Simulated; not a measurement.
# CdRb2SeO6, r2SCAN: a self-consistent calculation at fixed positions

Program: an electronic-structure code (development build), plane waves with its own PAW datasets. The cell is a crystal's, with a point defect. It was generated, and needn't be a real material.

## Input

Lengths are in Å, energies in eV and positions fractional. Keys for the starting density, mixing and convergence are left out.

```yaml
crystal:
  lattice:
    - [5.77917, -0.013862, -0.006636]
    - [-2.90159, 5.016882, 0.017322]
    - [-2.901152, 1.695352, 6.570742]
  atoms:
    - { symbol: Cd, position: [0.005276, 0.004907, 0.001203] }
    - { symbol: Rb, position: [0.80333, 0.195185, 0.409035] }
    - { symbol: Rb, position: [0.193848, 0.798355, 0.588938] }
    - { symbol: Se, position: [0.625686, 0.370017, 0.880068] }
    - { symbol: O, position: [0.740869, 0.258933, 0.77274] }
    - { symbol: O, position: [0.743893, 0.715055, 0.780333] }
    - { symbol: O, position: [0.280937, 0.260279, 0.76941] }
    - { symbol: O, position: [0.254772, 0.748673, 0.22409] }
    - { symbol: O, position: [0.715108, 0.750855, 0.219168] }
    - { symbol: O, position: [0.256428, 0.288407, 0.227569] }
kpoints:
  mp_grid: { grid: [4, 4, 3], shift: [0.5, 0.0, 0.5] }
magnetization:
  spin_polarized: false
scf:
  occupations: { method: gaussian, width: 0.07 }
  lower_state_search: "off"
hamiltonian:
  pseudopotentials: { kind: paw }
  xc: r2scan
basis:
  ecutwfc: 500
```

## Result

- Free energy: -23703.1191 eV per cell, -2370.3119 eV per atom (its zero depends on the PAW datasets)
- Energy extrapolated to zero smearing: -23703.1000 eV per cell
- Valence electrons: 90
- k-points at the start of the run: 24
- Spin: not polarised

Electrons near each atom are the smooth valence density's integral over a sphere (radii in Å: Cd 1.40, Rb 1.40, Se 1.40, O 0.95). The spheres may overlap, only waves up to 11 Å⁻¹ are summed, and the values aren't ionic charges.

| Atom | Electrons |
|---|---|
| Cd 1 | 18.57 |
| Rb 2 | 7.46 |
| Rb 3 | 7.47 |
| Se 4 | 16.98 |
| O 5 | 5.79 |
| O 6 | 5.76 |
| O 7 | 5.74 |
| O 8 | 5.26 |
| O 9 | 5.26 |
| O 10 | 5.26 |

Long-wave Fourier components of the smooth valence density, as its integral over the cell times exp(-iG·r), in electrons:

| h k l | d, Å | Re | Im |
|---|---|---|---|
| 0 0 1 | 6.563 | 21.4 | 9.60 |
| 1 -1 -1 | 4.867 | 8.60 | -9.42 |
| 0 1 0 | 4.849 | 8.54 | -10.0 |
| 1 0 0 | 4.843 | 8.54 | 8.86 |
| 0 1 1 | 4.475 | 17.1 | -13.5 |
| 1 -1 0 | 4.461 | 16.6 | -12.5 |
| 1 0 -1 | 4.453 | 16.5 | 12.9 |
| 1 -1 -2 | 3.522 | -4.76 | -0.46 |
| 1 0 1 | 3.508 | -4.82 | 0.40 |
| 0 1 -1 | 3.501 | -4.68 | 0.02 |
| 0 0 2 | 3.281 | -7.55 | 10.7 |
| 0 1 2 | 3.104 | 34.7 | -8.00 |
| 1 0 -2 | 3.091 | 34.7 | 7.88 |
| 1 -1 1 | 3.090 | 34.6 | -8.03 |

This state isn't known to be the ground state.
